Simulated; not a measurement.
# Sr4Sn7Ag8, r2SCAN: a self-consistent calculation at fixed positions

Program: an electronic-structure code (development build), plane waves with its own PAW datasets. The cell is a crystal's, with a point defect. It was generated, and needn't be a real material.

## Input

Lengths are in Å, energies in eV and positions fractional. Keys for the starting density, mixing and convergence are left out.

```yaml
crystal:
  lattice:
    - [2.315716, 7.072981, 5.797396]
    - [9.134165, 0.206928, -0.195912]
    - [2.458295, 2.349682, -5.844631]
  atoms:
    - { symbol: Sr, position: [0.011843, 4.2e-05, 0.99886] }
    - { symbol: Sr, position: [0.993878, 0.484978, 0.974109] }
    - { symbol: Sr, position: [0.521298, 0.228662, 0.519097] }
    - { symbol: Sr, position: [0.515511, 0.768733, 0.518001] }
    - { symbol: Sn, position: [0.200824, 0.07384, 0.448712] }
    - { symbol: Sn, position: [0.189937, 0.603958, 0.44374] }
    - { symbol: Sn, position: [0.671529, 0.374211, 0.897722] }
    - { symbol: Sn, position: [0.682548, 0.844044, 0.909208] }
    - { symbol: Sn, position: [0.2723, 0.142218, 0.050879] }
    - { symbol: Sn, position: [0.83783, 0.408093, 0.587659] }
    - { symbol: Sn, position: [0.805262, 0.872418, 0.589039] }
    - { symbol: Ag, position: [0.367925, 0.391128, 0.90024] }
    - { symbol: Ag, position: [0.387124, 0.940585, 0.876654] }
    - { symbol: Ag, position: [0.854538, 0.223381, 0.293011] }
    - { symbol: Ag, position: [0.862583, 0.673681, 0.368032] }
    - { symbol: Ag, position: [0.139284, 0.297771, 0.603408] }
    - { symbol: Ag, position: [0.102649, 0.813087, 0.620514] }
    - { symbol: Ag, position: [0.644187, 0.047895, 0.087342] }
    - { symbol: Ag, position: [0.616061, 0.549218, 0.152171] }
kpoints:
  mp_grid: { grid: [2, 3, 3], shift: [0.0, 0.0, 0.0] }
magnetization:
  spin_polarized: false
scf:
  occupations: { method: gaussian, width: 0.0114 }
  lower_state_search: "off"
hamiltonian:
  pseudopotentials: { kind: paw }
  xc: r2scan
basis:
  ecutwfc: 500
```

## Result

- Free energy: -117325.5167 eV per cell, -6175.0272 eV per atom (its zero depends on the PAW datasets)
- Energy extrapolated to zero smearing: -117325.5165 eV per cell
- Valence electrons: 290
- k-points at the start of the run: 10
- Spin: not polarised

Electrons near each atom are the smooth valence density's integral over a sphere (radii in Å: Sr 1.40, Sn 1.40, Ag 1.40). The spheres may overlap, only waves up to 11 Å⁻¹ are summed, and the values aren't ionic charges.

| Atom | Electrons |
|---|---|
| Sr 1 | 8.01 |
| Sr 2 | 8.04 |
| Sr 3 | 7.99 |
| Sr 4 | 8.05 |
| Sn 5 | 12.42 |
| Sn 6 | 12.26 |
| Sn 7 | 12.45 |
| Sn 8 | 12.54 |
| Sn 9 | 12.49 |
| Sn 10 | 12.49 |
| Sn 11 | 12.46 |
| Ag 12 | 18.11 |
| Ag 13 | 18.16 |
| Ag 14 | 18.12 |
| Ag 15 | 18.26 |
| Ag 16 | 18.22 |
| Ag 17 | 18.14 |
| Ag 18 | 18.11 |
| Ag 19 | 18.04 |

Long-wave Fourier components of the smooth valence density, as its integral over the cell times exp(-iG·r), in electrons:

| h k l | d, Å | Re | Im |
|---|---|---|---|
| 1 0 0 | 8.680 | 5.01 | 15.4 |
| 0 1 0 | 7.873 | 6.96 | -11.9 |
| 1 1 0 | 7.242 | -23.8 | -9.96 |
| 0 1 1 | 6.312 | 7.61 | -14.7 |
| 0 0 1 | 5.916 | -3.53 | 9.84 |
| 1 0 -1 | 5.804 | -92.6 | 18.0 |
| 1 -1 -1 | 5.231 | 4.47 | 2.62 |
| 1 -1 0 | 5.016 | 8.65 | -17.3 |
| 1 1 1 | 4.988 | -11.3 | -11.1 |
| 2 1 0 | 4.538 | 2.06 | 9.14 |
| 2 0 0 | 4.340 | -32.4 | -13.9 |
| 0 2 1 | 4.308 | -22.6 | 6.13 |
| 1 0 1 | 4.303 | -23.9 | 6.55 |
| 1 1 -1 | 4.261 | 7.46 | 10.1 |

This state isn't known to be the ground state.
